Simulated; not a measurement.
# S2Sb4, r2SCAN: a self-consistent calculation at fixed positions

Program: an electronic-structure code (development build), plane waves with its own PAW datasets. The cell is a known structure type with other elements put in, at an estimated volume. It was generated, and needn't be a real material.

## Input

Lengths are in Å, energies in eV and positions fractional. Keys for the starting density, mixing and convergence are left out.

```yaml
crystal:
  lattice:
    - [6.113999, 0.0, 0.0]
    - [-3.057, 5.294882, 0.0]
    - [0.0, 0.0, 7.986845]
  atoms:
    - { symbol: S, position: [0.3333, 0.6667, 0.25] }
    - { symbol: S, position: [0.6666, 0.3333, 0.75] }
    - { symbol: Sb, position: [0.0, 0.0, 0.0] }
    - { symbol: Sb, position: [0.0, 0.0, 0.5] }
    - { symbol: Sb, position: [0.6667, 0.3333, 0.25] }
    - { symbol: Sb, position: [0.3334, 0.6667, 0.75] }
kpoints:
  mp_grid: { grid: [4, 4, 3], shift: [0.0, 0.0, 0.0] }
magnetization:
  spin_polarized: false
scf:
  occupations: { method: gaussian, width: 0.0595 }
  lower_state_search: "off"
hamiltonian:
  pseudopotentials: { kind: paw }
  xc: r2scan
basis:
  ecutwfc: 500
```

## Result

- Free energy: -27798.7175 eV per cell, -4633.1196 eV per atom (its zero depends on the PAW datasets)
- Energy extrapolated to zero smearing: -27798.7112 eV per cell
- Valence electrons: 72
- k-points at the start of the run: 14
- Spin: not polarised

Electrons near each atom are the smooth valence density's integral over a sphere (radii in Å: S 1.32, Sb 1.40). The spheres may overlap, only waves up to 11 Å⁻¹ are summed, and the values aren't ionic charges.

| Atom | Electrons |
|---|---|
| S 1 | 4.84 |
| S 2 | 4.84 |
| Sb 3 | 12.66 |
| Sb 4 | 12.66 |
| Sb 5 | 12.60 |
| Sb 6 | 12.60 |

Long-wave Fourier components of the smooth valence density, as its integral over the cell times exp(-iG·r), in electrons:

| h k l | d, Å | Re | Im |
|---|---|---|---|
| 0 1 0 | 5.295 | 7.50 | 0.00 |
| 1 0 0 | 5.295 | 7.49 | 0.00 |
| 1 -1 0 | 5.295 | 7.49 | 0.00 |
| 0 1 1 | 4.413 | -12.2 | 0.00 |
| 0 1 -1 | 4.413 | 12.2 | 0.00 |
| 1 -1 1 | 4.413 | -12.2 | 0.01 |
| 1 -1 -1 | 4.413 | 12.2 | -0.01 |
| 1 0 1 | 4.413 | 12.2 | -0.01 |
| 1 0 -1 | 4.413 | -12.2 | 0.01 |
| 0 0 2 | 3.993 | -7.41 | 0.00 |
| 0 1 2 | 3.188 | 30.2 | 0.00 |
| 0 1 -2 | 3.188 | 30.2 | 0.00 |
| 1 0 2 | 3.188 | 30.2 | 0.00 |
| 1 0 -2 | 3.188 | 30.2 | 0.00 |

This state isn't known to be the ground state.
